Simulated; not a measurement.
# NiCd11S12, r2SCAN: a self-consistent calculation at fixed positions

Program: an electronic-structure code (development build), plane waves with its own PAW datasets. The cell is a crystal's, with a point defect. It was generated, and needn't be a real material.

## Input

Lengths are in Å, energies in eV and positions fractional. Keys for the starting density, mixing and convergence are left out.

```yaml
crystal:
  lattice:
    - [0.0, 5.89657027, 5.89657027]
    - [5.89657027, 0.0, 5.89657027]
    - [8.84485541, 8.84485541, 0.0]
  atoms:
    - { symbol: Ni, position: [0.0, 0.0, 0.0] }
    - { symbol: Cd, position: [0.0, 0.0, 0.333333333] }
    - { symbol: Cd, position: [0.0, 0.0, 0.666666667] }
    - { symbol: Cd, position: [0.0, 0.5, 0.0] }
    - { symbol: Cd, position: [0.0, 0.5, 0.333333333] }
    - { symbol: Cd, position: [0.0, 0.5, 0.666666667] }
    - { symbol: Cd, position: [0.5, 0.0, 0.0] }
    - { symbol: Cd, position: [0.5, 0.0, 0.333333333] }
    - { symbol: Cd, position: [0.5, 0.0, 0.666666667] }
    - { symbol: Cd, position: [0.5, 0.5, 0.0] }
    - { symbol: Cd, position: [0.5, 0.5, 0.333333333] }
    - { symbol: Cd, position: [0.5, 0.5, 0.666666667] }
    - { symbol: S, position: [0.127732506, 0.127732506, 0.085155004] }
    - { symbol: S, position: [0.125, 0.125, 0.416666667] }
    - { symbol: S, position: [0.127732506, 0.127732506, 0.744534989] }
    - { symbol: S, position: [0.127732506, 0.616802483, 0.085155004] }
    - { symbol: S, position: [0.125, 0.625, 0.416666667] }
    - { symbol: S, position: [0.125, 0.625, 0.75] }
    - { symbol: S, position: [0.616802483, 0.127732506, 0.085155004] }
    - { symbol: S, position: [0.625, 0.125, 0.416666667] }
    - { symbol: S, position: [0.625, 0.125, 0.75] }
    - { symbol: S, position: [0.625, 0.625, 0.083333333] }
    - { symbol: S, position: [0.625, 0.625, 0.416666667] }
    - { symbol: S, position: [0.625, 0.625, 0.75] }
kpoints:
  mp_grid: { grid: [3, 3, 2], shift: [0.5, 0.5, 0.0] }
magnetization:
  spin_polarized: true
  initial_magnetization: 2.0
scf:
  occupations: { method: fermi_dirac, width: 0.0128 }
hamiltonian:
  pseudopotentials: { kind: paw }
  xc: r2scan
basis:
  ecutwfc: 500
```

## Result

- Free energy: -107682.2059 eV per cell, -4486.7586 eV per atom (its zero depends on the PAW datasets)
- Energy extrapolated to zero smearing: -107682.2059 eV per cell
- Valence electrons: 310
- k-points at the start of the run: 10 (the crystal's symmetry wasn't imposed)
- Spin: collinear

Electrons near each atom are the smooth valence density's integral over a sphere (radii in Å: Ni 1.38, Cd 1.40, S 1.32). The spheres may overlap, only waves up to 11 Å⁻¹ are summed, and the values aren't ionic charges. The spin moments are the program's own, from other spheres that don't overlap.

| Atom | Electrons | Spin moment, μB |
|---|---|---|
| Ni 1 | 16.78 | 1.63 |
| Cd 2 | 18.72 | 0.00 |
| Cd 3 | 18.72 | 0.00 |
| Cd 4 | 18.72 | 0.00 |
| Cd 5 | 18.72 | 0.00 |
| Cd 6 | 18.72 | 0.00 |
| Cd 7 | 18.72 | 0.00 |
| Cd 8 | 18.71 | 0.00 |
| Cd 9 | 18.72 | 0.00 |
| Cd 10 | 18.72 | 0.00 |
| Cd 11 | 18.71 | 0.00 |
| Cd 12 | 18.71 | 0.00 |
| S 13 | 5.34 | 0.07 |
| S 14 | 5.37 | 0.01 |
| S 15 | 5.34 | 0.06 |
| S 16 | 5.34 | 0.07 |
| S 17 | 5.37 | 0.00 |
| S 18 | 5.37 | 0.00 |
| S 19 | 5.35 | 0.02 |
| S 20 | 5.37 | 0.00 |
| S 21 | 5.37 | 0.00 |
| S 22 | 5.37 | 0.00 |
| S 23 | 5.37 | 0.00 |
| S 24 | 5.37 | 0.00 |

Long-wave Fourier components of the smooth valence density, as its integral over the cell times exp(-iG·r), in electrons:

| h k l | d, Å | Re | Im |
|---|---|---|---|
| 0 0 1 | 10.213 | -2.04 | -0.17 |
| 1 1 1 | 7.222 | -1.93 | 0.23 |
| 0 1 1 | 6.809 | -2.01 | -0.07 |
| 1 0 1 | 6.809 | -2.02 | -0.07 |
| 0 1 0 | 6.809 | -1.83 | -0.37 |
| 1 0 0 | 6.809 | -1.86 | -0.38 |
| 1 1 2 | 5.897 | -1.65 | 0.33 |
| 1 1 0 | 5.897 | -1.97 | 0.00 |
| 0 0 2 | 5.107 | -1.37 | -0.44 |
| 0 1 2 | 4.954 | -1.69 | -0.03 |
| 1 0 2 | 4.954 | -1.68 | -0.03 |
| 0 1 -1 | 4.954 | -1.29 | -0.15 |
| 1 0 -1 | 4.954 | -1.33 | -0.17 |
| 1 1 3 | 4.170 | -0.74 | 0.00 |

This state isn't known to be the ground state.
